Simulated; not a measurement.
# TiCs2Cl6, PBEsol: a self-consistent calculation at fixed positions

Program: an electronic-structure code (development build), plane waves with its own PAW datasets. The cell is a known structure type with other elements put in, at an estimated volume. It was generated, and needn't be a real material.

## Input

Lengths are in Å, energies in eV and positions fractional. Keys for the starting density, mixing and convergence are left out.

```yaml
crystal:
  lattice:
    - [0.0, 5.188975, 5.188975]
    - [5.188975, 0.0, 5.188975]
    - [5.188975, 5.188975, 0.0]
  atoms:
    - { symbol: Ti, position: [0.0, 0.0, 0.0] }
    - { symbol: Cs, position: [0.25, 0.25, 0.25] }
    - { symbol: Cs, position: [0.75, 0.75, 0.75] }
    - { symbol: Cl, position: [0.2312, 0.7688, 0.7688] }
    - { symbol: Cl, position: [0.7688, 0.2312, 0.7688] }
    - { symbol: Cl, position: [0.7688, 0.2312, 0.2312] }
    - { symbol: Cl, position: [0.2312, 0.7688, 0.2312] }
    - { symbol: Cl, position: [0.7688, 0.7688, 0.2312] }
    - { symbol: Cl, position: [0.2312, 0.2312, 0.7688] }
kpoints:
  mp_grid: { grid: [3, 3, 3], shift: [0.0, 0.0, 0.0] }
magnetization:
  spin_polarized: false
scf:
  occupations: { method: cold, width: 0.0518 }
  lower_state_search: "off"
hamiltonian:
  pseudopotentials: { kind: paw }
  xc: pbesol
total_charge: -1
basis:
  ecutwfc: 420
```

## Result

- Free energy: -20022.3011 eV per cell, -2224.7001 eV per atom (its zero depends on the PAW datasets)
- Energy extrapolated to zero smearing: -20022.2979 eV per cell
- Valence electrons: 73
- k-points at the start of the run: 4
- Spin: not polarised

Electrons near each atom are the smooth valence density's integral over a sphere (radii in Å: Ti 1.40, Cs 1.40, Cl 1.28). The spheres may overlap, only waves up to 11 Å⁻¹ are summed, and the values aren't ionic charges.

| Atom | Electrons |
|---|---|
| Ti 1 | 11.05 |
| Cs 2 | 6.70 |
| Cs 3 | 6.70 |
| Cl 4 | 6.24 |
| Cl 5 | 6.24 |
| Cl 6 | 6.24 |
| Cl 7 | 6.24 |
| Cl 8 | 6.24 |
| Cl 9 | 6.24 |

Long-wave Fourier components of the smooth valence density, as its integral over the cell times exp(-iG·r), in electrons:

| h k l | d, Å | Re | Im |
|---|---|---|---|
| 0 0 1 | 5.992 | 14.4 | 0.00 |
| 0 1 0 | 5.992 | 14.4 | 0.00 |
| 1 0 0 | 5.992 | 14.4 | 0.00 |
| 1 1 1 | 5.992 | 14.4 | 0.00 |
| 0 1 1 | 5.189 | 9.49 | 0.00 |
| 1 0 1 | 5.189 | 9.49 | 0.00 |
| 1 1 0 | 5.189 | 9.49 | 0.00 |
| 0 1 -1 | 3.669 | 8.16 | 0.00 |
| 1 0 -1 | 3.669 | 8.16 | 0.00 |
| 1 1 2 | 3.669 | 8.16 | 0.00 |
| 1 2 1 | 3.669 | 8.16 | 0.00 |
| 1 -1 0 | 3.669 | 8.16 | 0.00 |
| 2 1 1 | 3.669 | 8.16 | 0.00 |
| 0 1 2 | 3.129 | 6.59 | 0.00 |

This state isn't known to be the ground state.
